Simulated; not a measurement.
# CrF6MgCl, r2SCAN +U: a self-consistent calculation at fixed positions

Program: an electronic-structure code (development build), plane waves with its own PAW datasets. The cell is a crystal's, with a point defect. It was generated, and needn't be a real material.

## Input

Lengths are in Å, energies in eV and positions fractional. Keys for the starting density, mixing and convergence are left out.

```yaml
crystal:
  lattice:
    - [5.382339, -0.051265, -0.037246]
    - [-2.735566, 4.776902, -0.007582]
    - [-0.002454, -3.193548, 4.641789]
  atoms:
    - { symbol: Cr, position: [0.964925, 0.973333, 0.006208] }
    - { symbol: F, position: [0.230099, 0.881392, 0.762934] }
    - { symbol: F, position: [0.885458, 0.137733, 0.774304] }
    - { symbol: F, position: [0.728374, 0.579991, 0.793693] }
    - { symbol: F, position: [0.767522, 0.061578, 0.224473] }
    - { symbol: F, position: [0.137183, 0.885966, 0.217433] }
    - { symbol: F, position: [0.37137, 0.525104, 0.240691] }
    - { symbol: Mg, position: [0.492125, 0.961261, 0.506979] }
    - { symbol: Cl, position: [0.200173, 0.426186, 0.643892] }
  symmetry: { detect: false, time_reversal: true }
kpoints:
  mp_grid: { grid: [4, 5, 4], shift: [0.0, 0.0, 0.5] }
magnetization:
  spin_polarized: true
scf:
  occupations: { method: fermi_dirac }
  lower_state_search: "off"
hamiltonian:
  pseudopotentials: { kind: paw }
  xc: r2scan
  hubbard:
    projectors: all-electron-ortho-atomic
    sites: [{ species: Cr, l: d, u_eff: 4.13 }]
total_charge: 1
basis:
  ecutwfc: 500
```

## Result

- Free energy: -11253.7221 eV per cell, -1250.4136 eV per atom (its zero depends on the PAW datasets)
- Energy extrapolated to zero smearing: -11253.7098 eV per cell
- Valence electrons: 72
- k-points at the start of the run: 40
- Spin: collinear
- Total spin moment of the cell: about 0.0 μB

Electrons near each atom are the smooth valence density's integral over a sphere (radii in Å: Cr 1.40, F 0.96, Mg 1.40, Cl 1.28). The spheres may overlap, only waves up to 11 Å⁻¹ are summed, and the values aren't ionic charges. The spin moments are the program's own, from other spheres that don't overlap.

| Atom | Electrons | Spin moment, μB |
|---|---|---|
| Cr 1 | 15.50 | -1.62 |
| F 2 | 6.68 | 0.25 |
| F 3 | 6.69 | 0.23 |
| F 4 | 6.90 | 0.05 |
| F 5 | 6.78 | 0.09 |
| F 6 | 6.70 | 0.10 |
| F 7 | 6.71 | 0.12 |
| Mg 8 | 9.35 | 0.00 |
| Cl 9 | 5.78 | 1.03 |

Eigenvalues of the Hubbard occupation matrices (spin up; spin down):

- Cr 1 3d: 0.10 0.11 0.14 0.22 0.26; 0.26 0.31 0.50 0.96 0.97

Long-wave Fourier components of the smooth valence density, as its integral over the cell times exp(-iG·r), in electrons:

| h k l | d, Å | Re | Im |
|---|---|---|---|
| 0 0 1 | 4.624 | 5.82 | 3.45 |
| 0 1 -1 | 4.510 | 4.74 | 6.39 |
| 1 -1 0 | 4.478 | 5.65 | 8.02 |
| 1 0 0 | 4.381 | 9.16 | -1.61 |
| 0 1 0 | 3.899 | 20.9 | 6.86 |
| 1 0 -1 | 3.891 | 21.4 | 2.26 |
| 1 -1 1 | 3.891 | 22.9 | -6.61 |
| 0 1 -2 | 2.816 | 10.4 | 1.40 |
| 1 -1 -1 | 2.804 | 10.6 | -1.54 |
| 1 0 1 | 2.756 | 12.0 | 8.85 |
| 1 -2 1 | 2.752 | 4.96 | -8.68 |
| 1 1 -1 | 2.707 | 3.69 | 9.58 |
| 2 -1 0 | 2.691 | 5.31 | 2.33 |
| 1 0 -2 | 2.401 | 2.50 | 2.73 |

This state isn't known to be the ground state.
